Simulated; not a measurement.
# Mg2H2N4, r2SCAN: a self-consistent calculation at fixed positions

Program: an electronic-structure code (development build), plane waves with its own PAW datasets. The cell is a known structure type with other elements put in, at an estimated volume. It was generated, and needn't be a real material.

## Input

Lengths are in Å, energies in eV and positions fractional. Keys for the starting density, mixing and convergence are left out.

```yaml
crystal:
  lattice:
    - [2.73507, 0.0, 0.0]
    - [-1.36753, 2.368644, 0.0]
    - [0.0, 0.0, 9.913316]
  atoms:
    - { symbol: Mg, position: [0.0, 0.0, 0.0] }
    - { symbol: Mg, position: [0.0, 0.0, 0.5] }
    - { symbol: H, position: [0.33333, 0.66667, 0.75] }
    - { symbol: H, position: [0.66666, 0.33333, 0.25] }
    - { symbol: "N", position: [0.33333, 0.66667, 0.1384] }
    - { symbol: "N", position: [0.66666, 0.33333, 0.6384] }
    - { symbol: "N", position: [0.33333, 0.66667, 0.3616] }
    - { symbol: "N", position: [0.66667, 0.33334, 0.8616] }
kpoints:
  mp_grid: { grid: [7, 7, 2], shift: [0.0, 0.0, 0.0] }
magnetization:
  spin_polarized: false
scf:
  occupations: { method: gaussian, width: 0.0276 }
  lower_state_search: "off"
hamiltonian:
  pseudopotentials: { kind: paw }
  xc: r2scan
basis:
  ecutwfc: 500
```

## Result

- Free energy: -5410.5998 eV per cell, -676.3250 eV per atom (its zero depends on the PAW datasets)
- Energy extrapolated to zero smearing: -5410.5988 eV per cell
- Valence electrons: 42
- k-points at the start of the run: 16
- Spin: not polarised

Electrons near each atom are the smooth valence density's integral over a sphere (radii in Å: Mg 1.40, H 0.66, N 1.02). The spheres may overlap, only waves up to 11 Å⁻¹ are summed, and the values aren't ionic charges.

| Atom | Electrons |
|---|---|
| Mg 1 | 10.02 |
| Mg 2 | 10.02 |
| H 3 | 0.36 |
| H 4 | 0.36 |
| N 5 | 4.56 |
| N 6 | 4.56 |
| N 7 | 4.56 |
| N 8 | 4.56 |

Long-wave Fourier components of the smooth valence density, as its integral over the cell times exp(-iG·r), in electrons:

| h k l | d, Å | Re | Im |
|---|---|---|---|
| 0 0 2 | 4.957 | 12.6 | 0.00 |
| 0 0 4 | 2.478 | 2.91 | 0.00 |
| 0 1 0 | 2.369 | 7.30 | 0.00 |
| 1 0 0 | 2.369 | 7.30 | 0.00 |
| 1 -1 0 | 2.369 | 7.30 | 0.00 |
| 0 1 1 | 2.304 | 5.92 | 0.00 |
| 0 1 -1 | 2.304 | -5.92 | 0.00 |
| 1 0 1 | 2.304 | -5.92 | 0.00 |
| 1 0 -1 | 2.304 | 5.92 | 0.00 |
| 1 -1 1 | 2.304 | 5.92 | 0.00 |
| 1 -1 -1 | 2.304 | -5.92 | 0.00 |
| 1 0 2 | 2.137 | 12.9 | 0.00 |
| 1 0 -2 | 2.137 | 12.9 | 0.00 |
| 1 -1 2 | 2.137 | 12.9 | 0.00 |

This state isn't known to be the ground state.
